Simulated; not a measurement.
# Gd2In2Au4, r2SCAN: a self-consistent calculation at fixed positions

Program: an electronic-structure code (development build), plane waves with its own PAW datasets. The cell is strained, with displaced atoms. It was generated, and needn't be a real material.

## Input

Lengths are in Å, energies in eV and positions fractional. Keys for the starting density, mixing and convergence are left out.

```yaml
crystal:
  lattice:
    - [-7.080167, 3.476064, 3.551372]
    - [3.523674, -0.002274, 3.520827]
    - [3.551997, 3.530489, -0.030597]
  atoms:
    - { symbol: Gd, position: [0.267423, 0.736792, 0.783139] }
    - { symbol: Gd, position: [0.765417, 0.195766, 0.255121] }
    - { symbol: In, position: [0.052676, 0.961188, 0.076327] }
    - { symbol: In, position: [0.476178, 0.436761, 0.540695] }
    - { symbol: Au, position: [0.164782, 0.307412, 0.447388] }
    - { symbol: Au, position: [0.579573, 0.871989, 0.93678] }
    - { symbol: Au, position: [0.409895, 0.22362, 0.118869] }
    - { symbol: Au, position: [0.862835, 0.50055, 0.727068] }
kpoints:
  mp_grid: { grid: [3, 4, 4], shift: [0.0, 0.5, 0.0] }
magnetization:
  spin_polarized: true
scf:
  occupations: { method: cold, width: 0.0139 }
hamiltonian:
  pseudopotentials: { kind: paw }
  xc: r2scan
basis:
  ecutwfc: 500
```

## Result

- Free energy: -82573.3009 eV per cell, -10321.6626 eV per atom (its zero depends on the PAW datasets)
- Energy extrapolated to zero smearing: -82573.3010 eV per cell
- Valence electrons: 138
- k-points at the start of the run: 24
- Spin: collinear
- Total spin moment of the cell: about 14.5 μB

Electrons near each atom are the smooth valence density's integral over a sphere (radii in Å: Gd 1.40, In 1.40, Au 1.40). The spheres may overlap, only waves up to 11 Å⁻¹ are summed, and the values aren't ionic charges. The spin moments are the program's own, from other spheres that don't overlap.

| Atom | Electrons | Spin moment, μB |
|---|---|---|
| Gd 1 | 15.92 | 6.98 |
| Gd 2 | 15.77 | 7.00 |
| In 3 | 11.42 | 0.00 |
| In 4 | 11.67 | -0.01 |
| Au 5 | 18.03 | -0.01 |
| Au 6 | 18.06 | 0.00 |
| Au 7 | 18.06 | 0.00 |
| Au 8 | 17.92 | -0.01 |

Long-wave Fourier components of the smooth valence density, as its integral over the cell times exp(-iG·r), in electrons:

| h k l | d, Å | Re | Im |
|---|---|---|---|
| 1 0 0 | 8.133 | -10.6 | -8.42 |
| 0 0 1 | 4.268 | 9.96 | 3.32 |
| 1 -1 -1 | 4.261 | -12.4 | 11.9 |
| 0 1 0 | 4.260 | -3.54 | -18.4 |
| 1 0 -1 | 4.111 | -13.9 | 5.32 |
| 1 -1 0 | 4.067 | -5.77 | 1.38 |
| 2 0 0 | 4.067 | -3.94 | 4.80 |
| 0 1 1 | 4.064 | -6.79 | -1.66 |
| 2 -1 -1 | 3.539 | -7.92 | -15.8 |
| 1 1 0 | 3.536 | -4.34 | -0.25 |
| 1 0 1 | 3.517 | -10.5 | 7.25 |
| 2 0 -1 | 3.267 | 19.7 | 2.74 |
| 2 -1 0 | 3.227 | -4.16 | -23.7 |
| 1 1 1 | 3.223 | 16.1 | -2.88 |

This state isn't known to be the ground state.
